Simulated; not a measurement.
# AuEu, PBE: a self-consistent calculation at fixed positions

Program: an electronic-structure code (development build), plane waves with its own PAW datasets. The cell is a known structure type with other elements put in, then strained and with its atoms displaced. It was generated, and needn't be a real material.

## Input

Lengths are in Å, energies in eV and positions fractional. Keys for the starting density, mixing and convergence are left out.

```yaml
crystal:
  lattice:
    - [3.311717, -0.005639, -0.004351]
    - [-0.005639, 3.318204, -0.012429]
    - [-0.006113, -0.017462, 4.599088]
  atoms:
    - { symbol: Au, position: [0.008892, 0.993787, 0.991007] }
    - { symbol: Eu, position: [0.508083, 0.519865, 0.489611] }
kpoints:
  mp_grid: { grid: [5, 5, 4], shift: [0.0, 0.0, 0.5] }
magnetization:
  spin_polarized: true
scf:
  occupations: { method: fermi_dirac, width: 0.1007 }
hamiltonian:
  pseudopotentials: { kind: paw }
  xc: pbe
basis:
  ecutwfc: 420
```

## Result

- Free energy: -21917.0740 eV per cell, -10958.5370 eV per atom (its zero depends on the PAW datasets)
- Energy extrapolated to zero smearing: -21917.0405 eV per cell
- Valence electrons: 36
- k-points at the start of the run: 50
- Spin: collinear
- Total spin moment of the cell: about 7.3 μB

Electrons near each atom are the smooth valence density's integral over a sphere (radii in Å: Au 1.40, Eu 1.40). The spheres may overlap, only waves up to 11 Å⁻¹ are summed, and the values aren't ionic charges. The spin moments are the program's own, from other spheres that don't overlap.

| Atom | Electrons | Spin moment, μB |
|---|---|---|
| Au 1 | 17.78 | 0.05 |
| Eu 2 | 14.85 | 6.90 |

Long-wave Fourier components of the smooth valence density, as the integral over the cell of the density times exp(-iG·r), in electrons:

| h k l | d, Å | Re | Im |
|---|---|---|---|
| 0 0 1 | 4.599 | 2.44 | 0.02 |
| 0 1 0 | 3.318 | 2.31 | 1.82 |
| 1 0 0 | 3.312 | 2.23 | -0.18 |
| 0 1 -1 | 2.701 | 19.2 | -1.84 |
| 1 0 -1 | 2.691 | 19.1 | -2.19 |
| 1 0 1 | 2.684 | 19.2 | 0.13 |
| 0 1 1 | 2.681 | 19.1 | 0.48 |
| 1 -1 0 | 2.348 | 16.4 | -0.30 |
| 1 1 0 | 2.340 | 16.3 | -1.46 |
| 0 0 2 | 2.300 | 15.9 | 1.93 |
| 1 -1 1 | 2.094 | 1.13 | -1.19 |
| 1 1 -1 | 2.092 | 1.24 | 0.99 |
| 1 -1 -1 | 2.088 | 0.98 | -1.19 |
| 1 1 1 | 2.079 | 1.09 | 1.00 |

This state isn't known to be the ground state.
